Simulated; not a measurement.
# Ag2Si2N, PBE: a self-consistent calculation at fixed positions

Program: an electronic-structure code (development build), plane waves with its own PAW datasets. The cell is a known structure type with other elements put in, at an estimated volume. It was generated, and needn't be a real material.

## Input

Lengths are in Å, energies in eV and positions fractional. Keys for the starting density, mixing and convergence are left out.

```yaml
crystal:
  lattice:
    - [0.0, 3.963595, 0.0]
    - [3.963595, 0.0, 0.0]
    - [1.981798, 1.981798, -4.909506]
  atoms:
    - { symbol: Ag, position: [0.75, 0.25, 0.5] }
    - { symbol: Ag, position: [0.25, 0.75, 0.5] }
    - { symbol: Si, position: [0.378, 0.378, 0.244] }
    - { symbol: Si, position: [0.622, 0.622, 0.756] }
    - { symbol: "N", position: [0.0, 0.0, 0.0] }
kpoints:
  mp_grid: { grid: [5, 5, 4], shift: [0.5, 0.5, 0.5] }
magnetization:
  spin_polarized: false
scf:
  occupations: { method: fermi_dirac }
  lower_state_search: "off"
hamiltonian:
  pseudopotentials: { kind: paw }
  xc: pbe
basis:
  ecutwfc: 420
```

## Result

- Free energy: -16829.0049 eV per cell, -3365.8010 eV per atom (its zero depends on the PAW datasets)
- Energy extrapolated to zero smearing: -16828.9576 eV per cell
- Valence electrons: 51
- k-points at the start of the run: 30
- Spin: not polarised

Electrons near each atom are the smooth valence density's integral over a sphere (radii in Å: Ag 1.40, Si 1.40, N 1.02). The spheres may overlap, only waves up to 11 Å⁻¹ are summed, and the values aren't ionic charges.

| Atom | Electrons |
|---|---|
| Ag 1 | 18.59 |
| Ag 2 | 18.59 |
| Si 3 | 3.71 |
| Si 4 | 3.71 |
| N 5 | 4.22 |

Long-wave Fourier components of the smooth valence density, as its integral over the cell times exp(-iG·r), in electrons:

| h k l | d, Å | Re | Im |
|---|---|---|---|
| 0 0 1 | 4.910 | -27.5 | 0.00 |
| 0 1 0 | 3.675 | 1.47 | 0.00 |
| 0 1 1 | 3.675 | 1.48 | 0.00 |
| 1 0 0 | 3.675 | 1.47 | 0.00 |
| 1 0 1 | 3.675 | 1.48 | 0.00 |
| 1 1 1 | 2.803 | -19.0 | 0.00 |
| 1 -1 0 | 2.803 | -19.0 | 0.00 |
| 0 1 2 | 2.524 | 3.46 | 0.00 |
| 0 1 -1 | 2.524 | 3.46 | 0.00 |
| 1 0 2 | 2.524 | 3.46 | 0.00 |
| 1 0 -1 | 2.524 | 3.46 | 0.00 |
| 0 0 2 | 2.455 | 23.0 | 0.00 |
| 1 1 0 | 2.434 | 23.6 | 0.00 |
| 1 1 2 | 2.434 | 23.6 | 0.00 |

This state isn't known to be the ground state.
